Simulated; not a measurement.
# Ga3SnLa2, r2SCAN: a self-consistent calculation at fixed positions

Program: an electronic-structure code (development build), plane waves with its own PAW datasets. The cell is a crystal's, with a point defect. It was generated, and needn't be a real material.

## Input

Lengths are in Å, energies in eV and positions fractional. Keys for the starting density, mixing and convergence are left out.

```yaml
crystal:
  lattice:
    - [6.376866, 3.758456, 0.033423]
    - [-2.185419, 3.862028, -0.023999]
    - [0.02939, -0.011399, 4.45252]
  atoms:
    - { symbol: Ga, position: [0.173911, 0.502922, 0.470794] }
    - { symbol: Sn, position: [0.656561, 0.974201, 0.521977] }
    - { symbol: Ga, position: [0.321708, 0.983994, 0.536877] }
    - { symbol: Ga, position: [0.831704, 0.496601, 0.516111] }
    - { symbol: La, position: [0.003979, 0.008838, 0.974243] }
    - { symbol: La, position: [0.49275, 0.516498, 0.971529] }
kpoints:
  mp_grid: { grid: [3, 4, 4], shift: [0.0, 0.5, 0.5] }
magnetization:
  spin_polarized: false
scf:
  occupations: { method: fermi_dirac }
  lower_state_search: "off"
hamiltonian:
  pseudopotentials: { kind: paw }
  xc: r2scan
basis:
  ecutwfc: 500
```

## Result

- Free energy: -29943.1284 eV per cell, -4990.5214 eV per atom (its zero depends on the PAW datasets)
- Energy extrapolated to zero smearing: -29943.0955 eV per cell
- Valence electrons: 75
- k-points at the start of the run: 24
- Spin: not polarised

Electrons near each atom are the smooth valence density's integral over a sphere (radii in Å: Ga 1.40, Sn 1.40, La 1.40). The spheres may overlap, only waves up to 11 Å⁻¹ are summed, and the values aren't ionic charges.

| Atom | Electrons |
|---|---|
| Ga 1 | 12.20 |
| Sn 2 | 12.59 |
| Ga 3 | 12.32 |
| Ga 4 | 12.24 |
| La 5 | 8.16 |
| La 6 | 8.23 |

Long-wave Fourier components of the smooth valence density, as its integral over the cell times exp(-iG·r), in electrons:

| h k l | d, Å | Re | Im |
|---|---|---|---|
| 1 0 0 | 7.401 | -0.72 | -1.28 |
| 0 0 1 | 4.452 | -29.4 | 5.37 |
| 0 1 0 | 4.437 | -0.38 | 3.11 |
| 1 1 0 | 3.835 | -8.51 | -3.10 |
| 1 0 1 | 3.830 | -1.40 | -1.65 |
| 1 0 -1 | 3.800 | 1.58 | 2.81 |
| 1 -1 0 | 3.776 | -8.55 | 1.37 |
| 2 0 0 | 3.700 | -10.4 | -0.32 |
| 0 1 -1 | 3.160 | 1.52 | -6.08 |
| 0 1 1 | 3.125 | 0.73 | 1.96 |
| 1 1 -1 | 2.913 | 20.3 | 1.76 |
| 1 -1 1 | 2.900 | 26.6 | 0.84 |
| 1 1 1 | 2.899 | 27.2 | 1.97 |
| 2 1 0 | 2.867 | 1.98 | -1.95 |

This state isn't known to be the ground state.
